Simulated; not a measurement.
# C8Ce4Mo4, r2SCAN: a self-consistent calculation at fixed positions

Program: an electronic-structure code (development build), plane waves with its own PAW datasets. The cell is a known structure type with other elements put in, then strained and with its atoms displaced. It was generated, and needn't be a real material.

## Input

Lengths are in Å, energies in eV and positions fractional. Keys for the starting density, mixing and convergence are left out.

```yaml
crystal:
  lattice:
    - [5.834016, 0.002391, -0.042101]
    - [0.001381, 3.438427, -0.025726]
    - [-0.082181, -0.086942, 11.699046]
  atoms:
    - { symbol: C, position: [0.159263, 0.186416, 0.75087] }
    - { symbol: C, position: [0.341581, 0.732928, 0.241055] }
    - { symbol: C, position: [0.669344, 0.219733, 0.749502] }
    - { symbol: C, position: [0.855148, 0.745839, 0.239919] }
    - { symbol: C, position: [0.779225, 0.227725, 0.011765] }
    - { symbol: C, position: [0.727886, 0.784658, 0.497456] }
    - { symbol: C, position: [0.250712, 0.261335, 0.484064] }
    - { symbol: C, position: [0.256376, 0.821462, 0.991884] }
    - { symbol: Ce, position: [0.086572, 0.227245, 0.155903] }
    - { symbol: Ce, position: [0.381928, 0.771657, 0.650766] }
    - { symbol: Ce, position: [0.614836, 0.209284, 0.335914] }
    - { symbol: Ce, position: [0.908604, 0.694812, 0.836058] }
    - { symbol: Mo, position: [0.43631, 0.233147, 0.911311] }
    - { symbol: Mo, position: [0.065628, 0.811736, 0.396091] }
    - { symbol: Mo, position: [0.928649, 0.27564, 0.609144] }
    - { symbol: Mo, position: [0.575317, 0.730252, 0.123288] }
kpoints:
  mp_grid: { grid: [3, 5, 2], shift: [0.0, 0.0, 0.0] }
magnetization:
  spin_polarized: false
scf:
  occupations: { method: gaussian, width: 0.0565 }
  lower_state_search: standard
hamiltonian:
  pseudopotentials: { kind: paw }
  xc: r2scan
basis:
  ecutwfc: 500
```

## Result

- Free energy: -48240.7575 eV per cell, -3015.0473 eV per atom (its zero depends on the PAW datasets)
- Energy extrapolated to zero smearing: -48240.7507 eV per cell
- Valence electrons: 136
- k-points at the start of the run: 16
- Spin: not polarised

Electrons near each atom are the smooth valence density's integral over a sphere (radii in Å: C 1.06, Ce 1.40, Mo 1.40). The spheres may overlap, only waves up to 11 Å⁻¹ are summed, and the values aren't ionic charges.

| Atom | Electrons |
|---|---|
| C 1 | 3.86 |
| C 2 | 3.90 |
| C 3 | 3.74 |
| C 4 | 3.95 |
| C 5 | 3.55 |
| C 6 | 3.54 |
| C 7 | 3.61 |
| C 8 | 3.68 |
| Ce 9 | 9.57 |
| Ce 10 | 9.47 |
| Ce 11 | 9.52 |
| Ce 12 | 9.51 |
| Mo 13 | 12.58 |
| Mo 14 | 12.62 |
| Mo 15 | 12.56 |
| Mo 16 | 12.84 |

Long-wave Fourier components of the smooth valence density, as its integral over the cell times exp(-iG·r), in electrons:

| h k l | d, Å | Re | Im |
|---|---|---|---|
| 0 0 1 | 11.697 | 0.12 | -2.67 |
| 0 0 2 | 5.849 | -4.24 | -2.60 |
| 1 0 0 | 5.834 | 2.43 | 1.16 |
| 1 0 -1 | 5.250 | -18.1 | -2.00 |
| 1 0 1 | 5.191 | -14.4 | 2.17 |
| 1 0 -2 | 4.160 | -3.53 | -3.28 |
| 1 0 2 | 4.101 | 0.82 | -2.47 |
| 0 0 3 | 3.899 | -0.66 | 1.39 |
| 0 1 0 | 3.438 | 6.11 | -0.74 |
| 0 1 -1 | 3.312 | -14.7 | 0.80 |
| 0 1 1 | 3.285 | 10.7 | -3.99 |
| 1 0 -3 | 3.263 | -4.10 | 2.26 |
| 1 0 3 | 3.220 | -2.39 | -6.38 |
| 0 1 -2 | 2.983 | 0.40 | -7.14 |

This state isn't known to be the ground state.
